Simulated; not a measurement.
# Sb8Si6, r2SCAN: a self-consistent calculation at fixed positions

Program: an electronic-structure code (development build), plane waves with its own PAW datasets. The cell is a known structure type with other elements put in, at an estimated volume. It was generated, and needn't be a real material.

## Input

Lengths are in Å, energies in eV and positions fractional. Keys for the starting density, mixing and convergence are left out.

```yaml
crystal:
  lattice:
    - [-4.281811, 4.281811, 4.281811]
    - [4.281811, -4.281811, 4.281811]
    - [4.281811, 4.281811, -4.281811]
  atoms:
    - { symbol: Sb, position: [0.166, 0.166, 0.166] }
    - { symbol: Sb, position: [0.834, 0.5, 0.0] }
    - { symbol: Sb, position: [0.5, 0.0, 0.334] }
    - { symbol: Sb, position: [0.0, 0.834, 0.5] }
    - { symbol: Sb, position: [0.334, 0.5, 0.0] }
    - { symbol: Sb, position: [0.666, 0.666, 0.666] }
    - { symbol: Sb, position: [0.0, 0.334, 0.5] }
    - { symbol: Sb, position: [0.5, 0.0, 0.834] }
    - { symbol: Si, position: [0.25, 0.625, 0.375] }
    - { symbol: Si, position: [0.375, 0.25, 0.625] }
    - { symbol: Si, position: [0.75, 0.875, 0.125] }
    - { symbol: Si, position: [0.125, 0.75, 0.875] }
    - { symbol: Si, position: [0.625, 0.375, 0.25] }
    - { symbol: Si, position: [0.875, 0.125, 0.75] }
kpoints:
  mp_grid: { grid: [3, 3, 3], shift: [0.5, 0.5, 0.5] }
magnetization:
  spin_polarized: false
scf:
  occupations: { method: fermi_dirac }
  lower_state_search: "off"
hamiltonian:
  pseudopotentials: { kind: paw }
  xc: r2scan
basis:
  ecutwfc: 500
```

## Result

- Free energy: -55819.0096 eV per cell, -3987.0721 eV per atom (its zero depends on the PAW datasets)
- Energy extrapolated to zero smearing: -55818.8579 eV per cell
- Valence electrons: 144
- k-points at the start of the run: 4
- Spin: not polarised

Electrons near each atom are the smooth valence density's integral over a sphere (radii in Å: Sb 1.40, Si 1.40). The spheres may overlap, only waves up to 11 Å⁻¹ are summed, and the values aren't ionic charges.

| Atom | Electrons |
|---|---|
| Sb 1 | 13.04 |
| Sb 2 | 13.04 |
| Sb 3 | 13.04 |
| Sb 4 | 13.04 |
| Sb 5 | 13.04 |
| Sb 6 | 13.04 |
| Sb 7 | 13.04 |
| Sb 8 | 13.04 |
| Si 9 | 3.05 |
| Si 10 | 3.05 |
| Si 11 | 3.05 |
| Si 12 | 3.05 |
| Si 13 | 3.05 |
| Si 14 | 3.05 |

Long-wave Fourier components of the smooth valence density, as its integral over the cell times exp(-iG·r), in electrons:

| h k l | d, Å | Re | Im |
|---|---|---|---|
| 0 1 1 | 3.496 | -26.6 | -13.0 |
| 0 1 -2 | 3.496 | -26.6 | -13.0 |
| 1 0 1 | 3.496 | -26.6 | -13.0 |
| 1 0 -2 | 3.496 | 26.6 | 13.0 |
| 1 -2 0 | 3.496 | -26.6 | -13.0 |
| 1 -2 1 | 3.496 | 26.6 | 13.0 |
| 2 -1 -1 | 3.496 | 26.6 | -13.0 |
| 0 2 -1 | 3.496 | 26.6 | -13.0 |
| 1 1 0 | 3.496 | -26.6 | -13.0 |
| 1 1 -2 | 3.496 | 26.6 | 13.0 |
| 2 0 -1 | 3.496 | -26.6 | 13.0 |
| 2 -1 0 | 3.496 | 26.6 | -13.0 |
| 0 0 2 | 3.028 | 16.0 | 0.00 |
| 0 2 0 | 3.028 | 16.0 | 0.00 |

This state isn't known to be the ground state.
